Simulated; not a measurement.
# H2Si2Ga2Ca2, PBE: a self-consistent calculation at fixed positions

Program: an electronic-structure code (development build), plane waves with its own PAW datasets. The cell is strained, with displaced atoms. It was generated, and needn't be a real material.

## Input

Lengths are in Å, energies in eV and positions fractional. Keys for the starting density, mixing and convergence are left out.

```yaml
crystal:
  lattice:
    - [4.157159, -0.004037, -4.816508]
    - [-2.082974, 3.600939, -0.000771]
    - [4.168775, 0.000595, 4.826486]
  atoms:
    - { symbol: H, position: [0.393163, 0.336882, 0.313449] }
    - { symbol: H, position: [0.881439, 0.339713, 0.814712] }
    - { symbol: Si, position: [0.46434, 0.706874, 0.883124] }
    - { symbol: Si, position: [0.937531, 0.659217, 0.368178] }
    - { symbol: Ga, position: [0.036109, 0.332583, 0.59829] }
    - { symbol: Ga, position: [0.556182, 0.387428, 0.139442] }
    - { symbol: Ca, position: [0.005679, 0.014612, 0.997103] }
    - { symbol: Ca, position: [0.499843, 0.996618, 0.523369] }
kpoints:
  mp_grid: { grid: [3, 5, 3], shift: [0.0, 0.0, 0.0] }
magnetization:
  spin_polarized: false
scf:
  occupations: { method: tetrahedron }
  lower_state_search: "off"
hamiltonian:
  pseudopotentials: { kind: paw }
  xc: pbe
basis:
  ecutwfc: 420
```

## Result

- Free energy: -12505.6778 eV per cell, -1563.2097 eV per atom (its zero depends on the PAW datasets)
- Valence electrons: 56
- k-points at the start of the run: 23
- Spin: not polarised

Electrons near each atom are the smooth valence density's integral over a sphere (radii in Å: H 0.66, Si 1.40, Ga 1.40, Ca 1.40). The spheres may overlap, only waves up to 11 Å⁻¹ are summed, and the values aren't ionic charges.

| Atom | Electrons |
|---|---|
| H 1 | 0.68 |
| H 2 | 0.65 |
| Si 3 | 3.25 |
| Si 4 | 3.39 |
| Ga 5 | 12.16 |
| Ga 6 | 12.34 |
| Ca 7 | 8.42 |
| Ca 8 | 8.43 |

Long-wave Fourier components of the smooth valence density, as its integral over the cell times exp(-iG·r), in electrons:

| h k l | d, Å | Re | Im |
|---|---|---|---|
| 0 0 1 | 5.779 | -1.72 | -1.02 |
| 1 0 0 | 5.765 | 0.20 | 1.63 |
| 1 0 -1 | 4.822 | -7.63 | -7.45 |
| 0 1 -1 | 3.820 | -0.46 | -2.06 |
| 1 -1 0 | 3.819 | 1.76 | 1.33 |
| 1 -1 1 | 3.605 | 2.69 | -17.8 |
| 1 0 1 | 3.603 | 0.68 | 14.2 |
| 0 1 0 | 3.600 | -2.01 | -13.7 |
| 1 0 -2 | 2.938 | 3.56 | -3.29 |
| 2 0 -1 | 2.933 | -0.06 | -1.39 |
| 0 0 2 | 2.889 | 10.9 | -15.6 |
| 0 1 -2 | 2.889 | 24.7 | -9.28 |
| 1 -1 -1 | 2.886 | 27.9 | -3.69 |
| 2 -1 0 | 2.885 | 7.86 | 15.2 |

This state isn't known to be the ground state.
